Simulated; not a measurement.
# Ba4Bi4Co2, a composed functional: a self-consistent calculation at fixed positions

Program: an electronic-structure code (development build), plane waves with its own PAW datasets. The cell is a known structure type with other elements put in, at an estimated volume. It was generated, and needn't be a real material.

## Input

Lengths are in Å, energies in eV and positions fractional. Keys for the starting density, mixing and convergence are left out.

```yaml
crystal:
  lattice:
    - [0.0, 0.0, 7.11502025]
    - [7.18879034, -3.65336044, 3.55750962]
    - [7.18879034, 3.65336044, -3.55750962]
  atoms:
    - { symbol: Ba, position: [0.29327, 0.07086, 0.6574] }
    - { symbol: Ba, position: [0.70673, 0.92914, 0.3426] }
    - { symbol: Ba, position: [0.20673, 0.6574, 0.07086] }
    - { symbol: Ba, position: [0.79327, 0.3426, 0.92914] }
    - { symbol: Bi, position: [0.28871, 0.82502, 0.40244] }
    - { symbol: Bi, position: [0.71129, 0.17498, 0.59756] }
    - { symbol: Bi, position: [0.21129, 0.40244, 0.82502] }
    - { symbol: Bi, position: [0.78871, 0.59756, 0.17498] }
    - { symbol: Co, position: [0.25, 0.5, 0.5] }
    - { symbol: Co, position: [0.75, 0.5, 0.5] }
kpoints:
  mp_grid: { grid: [4, 3, 3], shift: [0.0, 0.5, 0.5] }
magnetization:
  spin_polarized: false
scf:
  occupations: { method: fermi_dirac, width: 0.0987 }
  lower_state_search: "off"
hamiltonian:
  pseudopotentials: { kind: paw }
  xc: { exchange: { slater: 0.59, rpbe: 0.41 }, correlation: pbe }
basis:
  ecutwfc: 420
```

## Result

- Free energy: -82058.5246 eV per cell, -8205.8525 eV per atom (its zero depends on the PAW datasets)
- Energy extrapolated to zero smearing: -82058.2319 eV per cell
- Valence electrons: 134
- k-points at the start of the run: 14
- Spin: not polarised

Electrons near each atom are the smooth valence density's integral over a sphere (radii in Å: Ba 1.40, Bi 1.40, Co 1.39). The spheres may overlap, only waves up to 11 Å⁻¹ are summed, and the values aren't ionic charges.

| Atom | Electrons |
|---|---|
| Ba 1 | 7.33 |
| Ba 2 | 7.33 |
| Ba 3 | 7.33 |
| Ba 4 | 7.33 |
| Bi 5 | 12.88 |
| Bi 6 | 12.88 |
| Bi 7 | 12.88 |
| Bi 8 | 12.88 |
| Co 9 | 16.20 |
| Co 10 | 16.20 |

Long-wave Fourier components of the smooth valence density, as its integral over the cell times exp(-iG·r), in electrons:

| h k l | d, Å | Re | Im |
|---|---|---|---|
| 0 1 1 | 7.189 | 35.4 | 0.00 |
| 0 1 0 | 6.514 | -35.8 | 0.00 |
| 0 0 1 | 6.514 | -35.8 | 0.00 |
| 1 1 1 | 4.158 | -19.8 | 0.00 |
| 1 2 0 | 4.158 | 19.8 | 0.00 |
| 1 -1 -1 | 4.158 | 19.8 | 0.00 |
| 1 0 -2 | 4.158 | -19.8 | 0.00 |
| 0 2 1 | 4.007 | -27.4 | 0.00 |
| 0 1 2 | 4.007 | -27.4 | 0.00 |
| 0 1 -1 | 3.653 | -22.2 | 0.00 |
| 0 2 2 | 3.594 | -26.2 | 0.00 |
| 2 1 -1 | 3.558 | 28.0 | 0.00 |
| 0 2 0 | 3.257 | 23.5 | 0.00 |
| 0 0 2 | 3.257 | 23.5 | 0.00 |

This state isn't known to be the ground state.
